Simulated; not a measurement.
# KO2Cr, r2SCAN50: a self-consistent calculation at fixed positions

Program: an electronic-structure code (development build), plane waves with its own PAW datasets. The cell matches entry 1534559 of the Crystallography Open Database, at 1.015 times its volume per atom.

## Input

Lengths are in Å, energies in eV and positions fractional. Keys for the starting density, mixing and convergence are left out.

```yaml
crystal:
  lattice:
    - [1.52950687, 0.88306483, 5.9930137]
    - [-1.52950687, 0.88306483, 5.9930137]
    - [0.0, -1.76612965, 5.9930137]
  atoms:
    - { symbol: K, position: [0.0, 0.0, 0.0] }
    - { symbol: O, position: [0.2241, 0.2241, 0.2241] }
    - { symbol: O, position: [0.7759, 0.7759, 0.7759] }
    - { symbol: Cr, position: [0.5, 0.5, 0.5], spin: 3.0 }
kpoints:
  mp_grid: { grid: [4, 4, 4], shift: [0, 0, 0] }
magnetization:
  spin_polarized: true
scf:
  occupations: { method: fermi_dirac }
hamiltonian:
  pseudopotentials: { kind: paw }
  xc: r2scan50
basis:
  ecutwfc: 500
```

## Result

The hybrid ran on the mesh above. Its free energy and density were then corrected to a 7×7×7 mesh, by adding the change that an r2SCAN run showed between the two meshes.

- Free energy: -6061.6562 eV per cell, -1515.4140 eV per atom (its zero depends on the PAW datasets)
- Valence electrons: 35
- k-points at the start of the run: 13
- Spin: collinear
- Total spin moment of the cell: about 3.0 μB

Electrons near each atom are the smooth valence density's integral over a sphere (radii in Å: K 1.40, O 0.95, Cr 1.40). The spheres may overlap, only waves up to 11 Å⁻¹ are summed, and the values aren't ionic charges. The spin moments are the program's own, from other spheres that don't overlap.

| Atom | Electrons | Spin moment, μB |
|---|---|---|
| K 1 | 7.96 | 0.00 |
| O 2 | 5.81 | 0.01 |
| O 3 | 5.81 | 0.01 |
| Cr 4 | 13.62 | 2.58 |

Long-wave Fourier components of the smooth valence density, as its integral over the cell times exp(-iG·r), in electrons:

| h k l | d, Å | Re | Im |
|---|---|---|---|
| 1 1 1 | 5.993 | -10.2 | 0.00 |
| 2 2 2 | 2.997 | 8.95 | 0.00 |
| 0 0 1 | 2.621 | -2.61 | 0.00 |
| 0 1 0 | 2.621 | -2.61 | 0.00 |
| 1 0 0 | 2.621 | -2.61 | 0.00 |
| 1 1 0 | 2.541 | 4.76 | 0.00 |
| 0 1 1 | 2.541 | 4.76 | 0.00 |
| 1 0 1 | 2.541 | 4.76 | 0.00 |
| 1 1 2 | 2.282 | 17.0 | 0.00 |
| 1 2 1 | 2.282 | 17.0 | 0.00 |
| 2 1 1 | 2.282 | 17.0 | 0.00 |
| 2 1 2 | 2.133 | 1.06 | 0.00 |
| 2 2 1 | 2.133 | 1.06 | 0.00 |
| 1 2 2 | 2.133 | 1.06 | 0.00 |

This state isn't known to be the ground state. A hybrid can settle in a wrong state on a partly filled d or f shell, so these values are doubtful.
